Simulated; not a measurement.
# SmSi2Al2, a composed functional: a self-consistent calculation at fixed positions

Program: an electronic-structure code (development build), plane waves with its own PAW datasets. The cell is a known structure type with other elements put in, at an estimated volume. It was generated, and needn't be a real material.

## Input

Lengths are in Å, energies in eV and positions fractional. Keys for the starting density, mixing and convergence are left out.

```yaml
crystal:
  lattice:
    - [2.07981395, 3.60234179, 0.0]
    - [-2.07981395, 3.60234179, 0.0]
    - [0.0, 0.0, 7.22189539]
  atoms:
    - { symbol: Sm, position: [0.0, 0.0, 0.0] }
    - { symbol: Si, position: [0.33333, 0.33334, 0.2617] }
    - { symbol: Si, position: [0.66667, 0.66666, 0.7383] }
    - { symbol: Al, position: [0.33333, 0.33334, 0.6298] }
    - { symbol: Al, position: [0.66667, 0.66666, 0.3702] }
kpoints:
  mp_grid: { grid: [5, 5, 3], shift: [0.0, 0.0, 0.5] }
magnetization:
  spin_polarized: false
scf:
  occupations: { method: fermi_dirac }
  lower_state_search: "off"
hamiltonian:
  pseudopotentials: { kind: paw }
  xc:
    exchange: { pbe: { weight: 1.0, kappa: 1.279, mu: 0.1265 } }
    correlation: pbe
basis:
  ecutwfc: 420
```

## Result

- Free energy: -10425.8603 eV per cell, -2085.1721 eV per atom (its zero depends on the PAW datasets)
- Energy extrapolated to zero smearing: -10425.4322 eV per cell
- Valence electrons: 30
- k-points at the start of the run: 12
- Spin: not polarised

Electrons near each atom are the smooth valence density's integral over a sphere (radii in Å: Sm 1.40, Si 1.40, Al 1.40). The spheres may overlap, only waves up to 11 Å⁻¹ are summed, and the values aren't ionic charges.

| Atom | Electrons |
|---|---|
| Sm 1 | 13.67 |
| Si 2 | 3.40 |
| Si 3 | 3.40 |
| Al 4 | 2.08 |
| Al 5 | 2.08 |

Long-wave Fourier components of the smooth valence density, as its integral over the cell times exp(-iG·r), in electrons:

| h k l | d, Å | Re | Im |
|---|---|---|---|
| 0 0 1 | 7.222 | 10.5 | 0.00 |
| 0 0 2 | 3.611 | 6.64 | 0.00 |
| 1 1 0 | 3.602 | 7.55 | 0.00 |
| 0 1 0 | 3.602 | 7.55 | 0.00 |
| 1 0 0 | 3.602 | 7.55 | 0.00 |
| 1 1 1 | 3.224 | 11.2 | 0.00 |
| 1 1 -1 | 3.224 | 8.24 | 0.00 |
| 0 1 1 | 3.224 | 8.24 | 0.00 |
| 0 1 -1 | 3.224 | 11.2 | 0.00 |
| 1 0 1 | 3.224 | 8.24 | 0.00 |
| 1 0 -1 | 3.224 | 11.2 | 0.00 |
| 0 1 2 | 2.550 | 7.77 | 0.00 |
| 0 1 -2 | 2.550 | 7.91 | 0.00 |
| 1 0 2 | 2.550 | 7.77 | 0.00 |

This state isn't known to be the ground state.
